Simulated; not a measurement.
# O6Ba2MoCo, PBEsol: a self-consistent calculation at fixed positions

Program: an electronic-structure code (development build), plane waves with its own PAW datasets. The cell is a slab in vacuum. It was generated, and needn't be a real material.

## Input

Lengths are in Å, energies in eV and positions fractional. Keys for the starting density, mixing and convergence are left out.

```yaml
crystal:
  lattice:
    - [5.683563, 0.0, 0.0]
    - [-2.853864, -4.951055, 0.0]
    - [0.0, 0.0, 12.597385]
  atoms:
    - { symbol: O, position: [0.056385, 0.001354, 0.316827] }
    - { symbol: O, position: [0.374154, 0.126584, 0.136811] }
    - { symbol: O, position: [0.385218, 0.630554, 0.127095] }
    - { symbol: O, position: [0.056899, 0.442521, 0.330275] }
    - { symbol: O, position: [0.561706, 0.985273, 0.31309] }
    - { symbol: O, position: [0.861589, 0.640011, 0.13026] }
    - { symbol: Ba, position: [0.60151, 0.492007, 0.296807] }
    - { symbol: Ba, position: [0.873857, 0.111664, 0.14115] }
    - { symbol: Mo, position: [0.525865, 0.439122, 0.047198] }
    - { symbol: Co, position: [0.217191, 0.811023, 0.216958] }
kpoints:
  mp_grid: { grid: [4, 4, 1], shift: [0.0, 0.5, 0.0] }
magnetization:
  spin_polarized: false
scf:
  occupations: { method: cold, width: 0.018 }
  lower_state_search: "off"
hamiltonian:
  pseudopotentials: { kind: paw }
  xc: pbesol
basis:
  ecutwfc: 420
```

## Result

- Free energy: -25074.9090 eV per cell, -2507.4909 eV per atom (its zero depends on the PAW datasets)
- Energy extrapolated to zero smearing: -25074.9090 eV per cell
- Valence electrons: 87
- k-points at the start of the run: 8
- Spin: not polarised

Electrons near each atom are the smooth valence density's integral over a sphere (radii in Å: O 0.95, Ba 1.40, Mo 1.40, Co 1.39). The spheres may overlap, only waves up to 11 Å⁻¹ are summed, and the values aren't ionic charges.

| Atom | Electrons |
|---|---|
| O 1 | 5.37 |
| O 2 | 5.66 |
| O 3 | 5.61 |
| O 4 | 5.31 |
| O 5 | 5.39 |
| O 6 | 5.63 |
| Ba 7 | 7.43 |
| Ba 8 | 7.43 |
| Mo 9 | 12.94 |
| Co 10 | 16.80 |

Long-wave Fourier components of the smooth valence density, as its integral over the cell times exp(-iG·r), in electrons:

| h k l | d, Å | Re | Im |
|---|---|---|---|
| 0 0 1 | 12.597 | 23.6 | -65.5 |
| 0 0 2 | 6.299 | -24.6 | -19.9 |
| 0 1 0 | 4.951 | -3.46 | 8.19 |
| 1 -1 0 | 4.934 | -0.41 | -12.6 |
| 1 0 0 | 4.924 | -7.37 | -9.60 |
| 0 1 1 | 4.608 | 2.61 | -2.95 |
| 0 1 -1 | 4.608 | -18.3 | 4.06 |
| 1 -1 1 | 4.595 | -1.25 | -0.41 |
| 1 -1 -1 | 4.595 | 16.4 | -14.2 |
| 1 0 1 | 4.586 | -21.2 | -0.72 |
| 1 0 -1 | 4.586 | -0.09 | -1.13 |
| 0 0 3 | 4.199 | -0.03 | -1.11 |
| 0 1 2 | 3.893 | -7.73 | -10.0 |
| 0 1 -2 | 3.893 | -18.4 | -15.6 |

This state isn't known to be the ground state.
